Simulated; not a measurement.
# Ta2O8Ce2, PBEsol: a self-consistent calculation at fixed positions

Program: an electronic-structure code (development build), plane waves with its own PAW datasets. The cell is a known structure type with other elements put in, at an estimated volume. It was generated, and needn't be a real material.

## Input

Lengths are in Å, energies in eV and positions fractional. Keys for the starting density, mixing and convergence are left out.

```yaml
crystal:
  lattice:
    - [5.48494, 0.0, 0.0]
    - [0.0, 5.638551, 0.0]
    - [-0.616554, 0.0, 5.256377]
  atoms:
    - { symbol: Ta, position: [0.25, 0.3086, 0.0] }
    - { symbol: Ta, position: [0.75, 0.6914, 0.0] }
    - { symbol: O, position: [0.4943, 0.4363, 0.2708] }
    - { symbol: O, position: [0.0057, 0.4363, 0.7292] }
    - { symbol: O, position: [0.5057, 0.5637, 0.7292] }
    - { symbol: O, position: [0.9943, 0.5637, 0.2708] }
    - { symbol: O, position: [0.1031, 0.0862, 0.2539] }
    - { symbol: O, position: [0.3969, 0.0862, 0.7461] }
    - { symbol: O, position: [0.8969, 0.9138, 0.7461] }
    - { symbol: O, position: [0.6031, 0.9138, 0.2539] }
    - { symbol: Ce, position: [0.25, 0.7651, 0.5] }
    - { symbol: Ce, position: [0.75, 0.2349, 0.5] }
kpoints:
  mp_grid: { grid: [4, 3, 4], shift: [0.0, 0.5, 0.0] }
magnetization:
  spin_polarized: false
scf:
  occupations: { method: fermi_dirac, width: 0.0207 }
  lower_state_search: "off"
hamiltonian:
  pseudopotentials: { kind: paw }
  xc: pbesol
basis:
  ecutwfc: 420
```

## Result

- Free energy: -37082.2125 eV per cell, -3090.1844 eV per atom (its zero depends on the PAW datasets)
- Energy extrapolated to zero smearing: -37082.2051 eV per cell
- Valence electrons: 98
- k-points at the start of the run: 20
- Spin: not polarised

Electrons near each atom are the smooth valence density's integral over a sphere (radii in Å: Ta 1.40, O 0.95, Ce 1.40). The spheres may overlap, only waves up to 11 Å⁻¹ are summed, and the values aren't ionic charges.

| Atom | Electrons |
|---|---|
| Ta 1 | 11.32 |
| Ta 2 | 11.32 |
| O 3 | 5.76 |
| O 4 | 5.76 |
| O 5 | 5.76 |
| O 6 | 5.76 |
| O 7 | 5.62 |
| O 8 | 5.62 |
| O 9 | 5.62 |
| O 10 | 5.62 |
| Ce 11 | 9.60 |
| Ce 12 | 9.60 |

Long-wave Fourier components of the smooth valence density, as the integral over the cell of the density times exp(-iG·r), in electrons:

| h k l | d, Å | Re | Im |
|---|---|---|---|
| 0 1 0 | 5.639 | -6.87 | 0.00 |
| 0 0 1 | 5.256 | -0.54 | 0.00 |
| 1 1 0 | 3.918 | -8.97 | 0.00 |
| 1 -1 0 | 3.918 | 8.97 | 0.00 |
| 0 1 1 | 3.845 | -4.98 | 0.00 |
| 0 1 -1 | 3.845 | -4.98 | 0.00 |
| 1 1 -1 | 3.276 | -22.9 | 0.00 |
| 1 -1 -1 | 3.276 | 22.9 | 0.00 |
| 1 1 1 | 3.022 | -21.6 | 0.00 |
| 1 -1 1 | 3.022 | 21.6 | 0.00 |
| 0 2 0 | 2.819 | 3.08 | 0.00 |
| 2 0 0 | 2.724 | 2.07 | 0.00 |
| 0 0 2 | 2.628 | -14.0 | 0.00 |
| 2 0 -1 | 2.542 | 8.17 | 0.00 |

This state isn't known to be the ground state. Spin polarisation was switched off, and a magnetic state may lie much lower.
